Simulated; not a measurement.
# CdAg2O6, BLYP: a self-consistent calculation at fixed positions

Program: an electronic-structure code (development build), plane waves with its own PAW datasets. The cell is a known structure type with other elements put in, at an estimated volume, with no exact symmetry. It was generated, and needn't be a real material.

## Input

Lengths are in Å, energies in eV and positions fractional. Keys for the starting density, mixing and convergence are left out.

```yaml
crystal:
  lattice:
    - [4.9022455, 0.00624416, -0.01043911]
    - [-2.44571517, 4.21480561, -0.00295617]
    - [-0.01052357, -0.00951707, 4.96858644]
  atoms:
    - { symbol: Cd, position: [0.002051, 0.002962, 0.999905] }
    - { symbol: Ag, position: [0.328456, 0.663032, 0.486974] }
    - { symbol: Ag, position: [0.662101, 0.330303, 0.503812] }
    - { symbol: O, position: [0.623262, 0.001337, 0.291481] }
    - { symbol: O, position: [0.006686, 0.626682, 0.299202] }
    - { symbol: O, position: [0.37612, 0.378977, 0.298966] }
    - { symbol: O, position: [0.000527, 0.3783, 0.711417] }
    - { symbol: O, position: [0.373357, 0.001642, 0.713039] }
    - { symbol: O, position: [0.620936, 0.6175, 0.714539] }
kpoints:
  mp_grid: { grid: [4, 4, 4], shift: [0.0, 0.0, 0.0] }
magnetization:
  spin_polarized: false
scf:
  occupations: { method: fermi_dirac }
  lower_state_search: "off"
hamiltonian:
  pseudopotentials: { kind: paw }
  xc: blyp
basis:
  ecutwfc: 420
```

## Result

- Free energy: -26877.6005 eV per cell, -2986.4001 eV per atom (its zero depends on the PAW datasets)
- Energy extrapolated to zero smearing: -26877.5996 eV per cell
- Valence electrons: 94
- k-points at the start of the run: 36
- Spin: not polarised

Electrons near each atom are the smooth valence density's integral over a sphere (radii in Å: Cd 1.40, Ag 1.40, O 0.95). The spheres may overlap, only waves up to 11 Å⁻¹ are summed, and the values aren't ionic charges.

| Atom | Electrons |
|---|---|
| Cd 1 | 18.55 |
| Ag 2 | 20.26 |
| Ag 3 | 20.15 |
| O 4 | 5.78 |
| O 5 | 5.81 |
| O 6 | 5.82 |
| O 7 | 5.73 |
| O 8 | 5.73 |
| O 9 | 5.73 |

Long-wave Fourier components of the smooth valence density, as its integral over the cell times exp(-iG·r), in electrons:

| h k l | d, Å | Re | Im |
|---|---|---|---|
| 0 0 1 | 4.968 | -23.1 | -0.63 |
| 1 0 0 | 4.243 | -3.28 | -1.02 |
| 1 -1 0 | 4.234 | -3.32 | -0.15 |
| 0 1 0 | 4.218 | -3.51 | -0.67 |
| 1 0 -1 | 3.236 | 28.9 | 0.08 |
| 1 -1 -1 | 3.225 | 26.2 | -0.23 |
| 0 1 -1 | 3.222 | 26.8 | -0.03 |
| 1 -1 1 | 3.220 | 29.3 | 0.95 |
| 1 0 1 | 3.218 | 26.4 | 0.77 |
| 0 1 1 | 3.209 | 29.4 | 0.23 |
| 0 0 2 | 2.484 | 12.7 | 2.41 |
| 2 -1 0 | 2.451 | 21.4 | 0.79 |
| 1 1 0 | 2.442 | 22.0 | 0.93 |
| 1 -2 0 | 2.437 | 21.4 | -0.01 |

This state isn't known to be the ground state.
